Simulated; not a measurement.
# GeO4Ca2, PBE: a self-consistent calculation at fixed positions

Program: an electronic-structure code (development build), plane waves with its own PAW datasets. The cell is strained, with displaced atoms. It was generated, and needn't be a real material.

## Input

Lengths are in Å, energies in eV and positions fractional. Keys for the starting density, mixing and convergence are left out.

```yaml
crystal:
  lattice:
    - [0.036082, 3.698585, -0.043076]
    - [3.649015, 0.036082, 0.016124]
    - [1.816663, 1.936489, -5.917174]
  atoms:
    - { symbol: Ge, position: [0.998315, 0.959181, 0.996657] }
    - { symbol: O, position: [0.106314, 0.124962, 0.664222] }
    - { symbol: O, position: [0.867673, 0.811398, 0.307497] }
    - { symbol: O, position: [0.063187, 0.530735, 0.003923] }
    - { symbol: O, position: [0.564019, 0.003849, 0.955445] }
    - { symbol: Ca, position: [0.329803, 0.326918, 0.305557] }
    - { symbol: Ca, position: [0.672609, 0.604656, 0.687722] }
kpoints:
  mp_grid: { grid: [5, 5, 3], shift: [0.0, 0.0, 0.0] }
magnetization:
  spin_polarized: false
scf:
  occupations: { method: fermi_dirac }
  lower_state_search: "off"
hamiltonian:
  pseudopotentials: { kind: paw }
  xc: pbe
basis:
  ecutwfc: 420
```

## Result

- Free energy: -10203.1200 eV per cell, -1457.5886 eV per atom (its zero depends on the PAW datasets)
- Energy extrapolated to zero smearing: -10203.1200 eV per cell
- Valence electrons: 58
- k-points at the start of the run: 38
- Spin: not polarised

Electrons near each atom are the smooth valence density's integral over a sphere (radii in Å: Ge 1.40, O 0.95, Ca 1.40). The spheres may overlap, only waves up to 11 Å⁻¹ are summed, and the values aren't ionic charges.

| Atom | Electrons |
|---|---|
| Ge 1 | 15.68 |
| O 2 | 5.73 |
| O 3 | 5.75 |
| O 4 | 6.01 |
| O 5 | 5.89 |
| Ca 6 | 8.69 |
| Ca 7 | 8.69 |

Long-wave Fourier components of the smooth valence density, as its integral over the cell times exp(-iG·r), in electrons:

| h k l | d, Å | Re | Im |
|---|---|---|---|
| 0 0 1 | 5.902 | 12.5 | 1.15 |
| 1 0 1 | 3.552 | 4.43 | -0.73 |
| 1 0 0 | 3.505 | 11.5 | 0.77 |
| 0 1 0 | 3.495 | 7.36 | 2.76 |
| 0 1 1 | 3.477 | 8.64 | 5.16 |
| 0 0 2 | 2.951 | 3.97 | 1.18 |
| 1 0 2 | 2.727 | 10.2 | -3.88 |
| 0 1 -1 | 2.688 | 9.70 | 2.52 |
| 1 0 -1 | 2.663 | 11.8 | 0.82 |
| 0 1 2 | 2.663 | 9.99 | 5.25 |
| 1 1 1 | 2.623 | 18.2 | 10.7 |
| 1 -1 0 | 2.572 | 17.9 | -2.84 |
| 1 1 2 | 2.406 | -6.73 | 1.32 |
| 1 1 0 | 2.388 | -3.15 | 4.93 |

This state isn't known to be the ground state.
